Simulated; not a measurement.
# Ti2F6, PBE: a self-consistent calculation at fixed positions

Program: an electronic-structure code (development build), plane waves with its own PAW datasets. The cell is a known structure type with other elements put in, at an estimated volume. It was generated, and needn't be a real material.

## Input

Lengths are in Å, energies in eV and positions fractional. Keys for the starting density, mixing and convergence are left out.

```yaml
crystal:
  lattice:
    - [0.0, 3.94740818, 3.94740818]
    - [3.94740818, 0.0, 3.94740818]
    - [3.94740818, 3.94740818, 0.0]
  atoms:
    - { symbol: Ti, position: [0.0, 0.0, 0.0], spin: 1.0 }
    - { symbol: Ti, position: [0.5, 0.5, 0.5], spin: -1.0 }
    - { symbol: F, position: [0.75, 0.25, 0.25] }
    - { symbol: F, position: [0.25, 0.75, 0.75] }
    - { symbol: F, position: [0.25, 0.75, 0.25] }
    - { symbol: F, position: [0.75, 0.25, 0.75] }
    - { symbol: F, position: [0.25, 0.25, 0.75] }
    - { symbol: F, position: [0.75, 0.75, 0.25] }
kpoints:
  mp_grid: { grid: [4, 4, 4], shift: [0.0, 0.0, 0.0] }
magnetization:
  spin_polarized: true
scf:
  occupations: { method: fermi_dirac, width: 0.0237 }
hamiltonian:
  pseudopotentials: { kind: paw }
  xc: pbe
basis:
  ecutwfc: 420
```

## Result

- Free energy: -9859.6560 eV per cell, -1232.4570 eV per atom (its zero depends on the PAW datasets)
- Energy extrapolated to zero smearing: -9859.6468 eV per cell
- Valence electrons: 66
- k-points at the start of the run: 36 (the crystal's symmetry wasn't imposed)
- Spin: collinear
- Total spin moment of the cell: about -2.0 μB

Electrons near each atom are the smooth valence density's integral over a sphere (radii in Å: Ti 1.40, F 0.96). The spheres may overlap, only waves up to 11 Å⁻¹ are summed, and the values aren't ionic charges. The spin moments are the program's own, from other spheres that don't overlap.

| Atom | Electrons | Spin moment, μB |
|---|---|---|
| Ti 1 | 11.52 | -0.72 |
| Ti 2 | 11.52 | -0.72 |
| F 3 | 6.74 | 0.01 |
| F 4 | 6.74 | 0.01 |
| F 5 | 6.74 | 0.01 |
| F 6 | 6.74 | 0.01 |
| F 7 | 6.74 | 0.01 |
| F 8 | 6.74 | 0.01 |

Long-wave Fourier components of the smooth valence density, as its integral over the cell times exp(-iG·r), in electrons:

| h k l | d, Å | Re | Im |
|---|---|---|---|
| 0 1 1 | 3.947 | 29.2 | 0.00 |
| 1 0 1 | 3.947 | 29.2 | 0.00 |
| 1 1 0 | 3.947 | 29.2 | 0.00 |
| 0 1 -1 | 2.791 | 3.05 | 0.00 |
| 1 0 -1 | 2.791 | 3.05 | 0.00 |
| 1 1 2 | 2.791 | 3.05 | 0.00 |
| 1 2 1 | 2.791 | 3.05 | 0.00 |
| 1 -1 0 | 2.791 | 3.05 | 0.00 |
| 2 1 1 | 2.791 | 3.05 | 0.00 |
| 0 0 2 | 2.279 | -15.9 | 0.00 |
| 0 2 0 | 2.279 | -15.9 | 0.00 |
| 2 0 0 | 2.279 | -15.9 | 0.00 |
| 2 2 2 | 2.279 | -15.9 | 0.00 |
| 0 2 2 | 1.974 | 33.2 | 0.00 |

This state isn't known to be the ground state.
